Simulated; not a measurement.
# Cu2O2, LDA: a self-consistent calculation at fixed positions

Program: an electronic-structure code (development build), plane waves with its own PAW datasets. The cell is a known structure type with other elements put in, at an estimated volume. It was generated, and needn't be a real material.

## Input

Lengths are in Å, energies in eV and positions fractional. Keys for the starting density, mixing and convergence are left out.

```yaml
crystal:
  lattice:
    - [4.28759393, 2.14379696, 2.14379696]
    - [2.14379696, 4.28759393, 2.14379696]
    - [2.14379696, 2.14379696, 4.28759393]
  atoms:
    - { symbol: Cu, position: [0.0, 0.0, 0.0], spin: 1.0 }
    - { symbol: Cu, position: [0.5, 0.5, 0.5], spin: 1.0 }
    - { symbol: O, position: [0.25, 0.25, 0.25] }
    - { symbol: O, position: [0.75, 0.75, 0.75] }
kpoints:
  mp_grid: { grid: [7, 7, 7], shift: [0.0, 0.0, 0.0] }
magnetization:
  spin_polarized: true
scf:
  occupations: { method: fermi_dirac, width: 0.0201 }
hamiltonian:
  pseudopotentials: { kind: paw }
  xc: lda
basis:
  ecutwfc: 420
```

## Result

- Free energy: -14218.4346 eV per cell, -3554.6086 eV per atom (its zero depends on the PAW datasets)
- Energy extrapolated to zero smearing: -14218.4324 eV per cell
- Valence electrons: 50
- k-points at the start of the run: 44
- Spin: collinear
- Total spin moment of the cell: about 0.5 μB

Electrons near each atom are the smooth valence density's integral over a sphere (radii in Å: Cu 1.40, O 0.95). The spheres may overlap, only waves up to 11 Å⁻¹ are summed, and the values aren't ionic charges. The spin moments are the program's own, from other spheres that don't overlap.

| Atom | Electrons | Spin moment, μB |
|---|---|---|
| Cu 1 | 18.66 | 0.14 |
| Cu 2 | 18.66 | 0.14 |
| O 3 | 5.60 | 0.09 |
| O 4 | 5.60 | 0.09 |

Long-wave Fourier components of the smooth valence density, as its integral over the cell times exp(-iG·r), in electrons:

| h k l | d, Å | Re | Im |
|---|---|---|---|
| 1 1 0 | 2.475 | 18.7 | 0.00 |
| 0 1 1 | 2.475 | 18.7 | 0.00 |
| 1 0 1 | 2.475 | 18.7 | 0.00 |
| 2 2 2 | 2.475 | 18.7 | 0.00 |
| 1 1 2 | 2.144 | 30.4 | 0.00 |
| 1 2 1 | 2.144 | 30.4 | 0.00 |
| 2 1 1 | 2.144 | 30.4 | 0.00 |
| 0 1 -1 | 1.516 | 21.1 | 0.00 |
| 1 0 -1 | 1.516 | 21.1 | 0.00 |
| 1 -1 0 | 1.516 | 21.1 | 0.00 |
| 2 3 3 | 1.516 | 21.0 | 0.00 |
| 3 2 3 | 1.516 | 21.0 | 0.00 |
| 3 3 2 | 1.516 | 21.0 | 0.00 |
| 0 0 2 | 1.293 | 11.7 | 0.00 |

This state isn't known to be the ground state.
